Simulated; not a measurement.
# Br4Se4, r2SCAN with spin-orbit coupling: a self-consistent calculation at fixed positions

Program: an electronic-structure code (development build), plane waves with its own PAW datasets. The cell is strained, with displaced atoms. It was generated, and needn't be a real material.

## Input

Lengths are in Å, energies in eV and positions fractional. Keys for the starting density, mixing and convergence are left out.

```yaml
crystal:
  lattice:
    - [-13.592566, -0.088555, -0.099109]
    - [-0.002525, -3.304729, 2.625871]
    - [0.039924, 3.248303, 2.554194]
  atoms:
    - { symbol: Br, position: [0.839186, 0.928619, 0.06581] }
    - { symbol: Br, position: [0.163276, 0.051399, 0.963616] }
    - { symbol: Br, position: [0.662968, 0.455801, 0.565072] }
    - { symbol: Br, position: [0.325448, 0.579513, 0.4056] }
    - { symbol: Se, position: [0.944024, 0.193219, 0.434823] }
    - { symbol: Se, position: [0.037798, 0.439016, 0.166486] }
    - { symbol: Se, position: [0.557865, 0.635313, 0.915399] }
    - { symbol: Se, position: [0.450013, 0.919724, 0.670414] }
kpoints:
  mp_grid: { grid: [2, 5, 5], shift: [0.5, 0.5, 0.5] }
magnetization:
  noncollinear: true
  spin_orbit: true
scf:
  occupations: { method: fermi_dirac }
hamiltonian:
  pseudopotentials: { kind: paw_fr }
  xc: r2scan
basis:
  ecutwfc: 500
```

## Result

- Free energy: -33056.2818 eV per cell, -4132.0352 eV per atom (its zero depends on the PAW datasets)
- Energy extrapolated to zero smearing: -33056.2818 eV per cell
- Valence electrons: 92
- k-points at the start of the run: 25
- Spin: spinor wavefunctions, with every site's spin moment under 0.01 μB

Electrons near each atom are the smooth valence density's integral over a sphere (radii in Å: Br 1.40, Se 1.40). The spheres may overlap, only waves up to 11 Å⁻¹ are summed, and the values aren't ionic charges.

| Atom | Electrons |
|---|---|
| Br 1 | 6.23 |
| Br 2 | 6.04 |
| Br 3 | 6.37 |
| Br 4 | 6.08 |
| Se 5 | 15.37 |
| Se 6 | 15.18 |
| Se 7 | 15.36 |
| Se 8 | 15.06 |

Long-wave Fourier components of the smooth valence density, as its integral over the cell times exp(-iG·r), in electrons:

| h k l | d, Å | Re | Im |
|---|---|---|---|
| 1 0 0 | 13.591 | 0.86 | 2.09 |
| 2 0 0 | 6.795 | 35.4 | 1.29 |
| 3 0 0 | 4.530 | 2.57 | 5.10 |
| 0 1 0 | 4.107 | -4.44 | 0.42 |
| 0 0 1 | 4.020 | 0.16 | 0.10 |
| 1 -1 0 | 3.935 | -3.71 | 27.5 |
| 1 1 0 | 3.928 | -0.69 | -32.3 |
| 1 0 -1 | 3.876 | -0.66 | 31.2 |
| 1 0 1 | 3.834 | -2.52 | -31.3 |
| 2 -1 0 | 3.520 | -6.68 | 21.0 |
| 2 1 0 | 3.510 | -0.55 | 17.3 |
| 2 0 -1 | 3.490 | -0.88 | -20.1 |
| 2 0 1 | 3.431 | 1.29 | -18.1 |
| 4 0 0 | 3.398 | 6.33 | 1.18 |

This state isn't known to be the ground state.
